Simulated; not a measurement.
# As2Li6, r2SCAN: a self-consistent calculation at fixed positions

Program: an electronic-structure code (development build), plane waves with its own PAW datasets. The cell is a known structure type with other elements put in, at an estimated volume. It was generated, and needn't be a real material.

## Input

Lengths are in Å, energies in eV and positions fractional. Keys for the starting density, mixing and convergence are left out.

```yaml
crystal:
  lattice:
    - [4.533518, 0.0, 0.0]
    - [-2.266759, 3.926146, 0.0]
    - [0.0, 0.0, 8.012976]
  atoms:
    - { symbol: As, position: [0.3333, 0.6667, 0.25] }
    - { symbol: As, position: [0.6666, 0.3333, 0.75] }
    - { symbol: Li, position: [0.0, 0.0, 0.25] }
    - { symbol: Li, position: [0.0, 0.0, 0.75] }
    - { symbol: Li, position: [0.3333, 0.6667, 0.583] }
    - { symbol: Li, position: [0.6666, 0.3333, 0.083] }
    - { symbol: Li, position: [0.3333, 0.6667, 0.917] }
    - { symbol: Li, position: [0.6667, 0.3334, 0.417] }
kpoints:
  mp_grid: { grid: [5, 5, 3], shift: [0.0, 0.0, 0.5] }
magnetization:
  spin_polarized: false
scf:
  occupations: { method: fermi_dirac }
  lower_state_search: "off"
hamiltonian:
  pseudopotentials: { kind: paw }
  xc: r2scan
basis:
  ecutwfc: 500
```

## Result

- Free energy: -10966.3638 eV per cell, -1370.7955 eV per atom (its zero depends on the PAW datasets)
- Energy extrapolated to zero smearing: -10966.3637 eV per cell
- Valence electrons: 48
- k-points at the start of the run: 38
- Spin: not polarised

Electrons near each atom are the smooth valence density's integral over a sphere (radii in Å: As 1.40, Li 1.40). The spheres may overlap, only waves up to 11 Å⁻¹ are summed, and the values aren't ionic charges.

| Atom | Electrons |
|---|---|
| As 1 | 14.10 |
| As 2 | 14.10 |
| Li 3 | 2.71 |
| Li 4 | 2.71 |
| Li 5 | 2.57 |
| Li 6 | 2.57 |
| Li 7 | 2.57 |
| Li 8 | 2.57 |

Long-wave Fourier components of the smooth valence density, as its integral over the cell times exp(-iG·r), in electrons:

| h k l | d, Å | Re | Im |
|---|---|---|---|
| 0 0 2 | 4.006 | -24.0 | 0.00 |
| 0 1 0 | 3.926 | -11.9 | 0.00 |
| 1 0 0 | 3.926 | -11.9 | 0.00 |
| 1 -1 0 | 3.926 | -11.9 | -0.01 |
| 0 1 1 | 3.526 | 16.0 | 0.00 |
| 0 1 -1 | 3.526 | -16.0 | 0.00 |
| 1 0 1 | 3.526 | -16.0 | -0.01 |
| 1 0 -1 | 3.526 | 16.0 | 0.01 |
| 1 -1 1 | 3.526 | 16.0 | 0.01 |
| 1 -1 -1 | 3.526 | -16.0 | -0.01 |
| 0 1 2 | 2.804 | 4.20 | 0.00 |
| 0 1 -2 | 2.804 | 4.20 | 0.00 |
| 1 0 2 | 2.804 | 4.21 | 0.00 |
| 1 0 -2 | 2.804 | 4.21 | 0.00 |

This state isn't known to be the ground state.
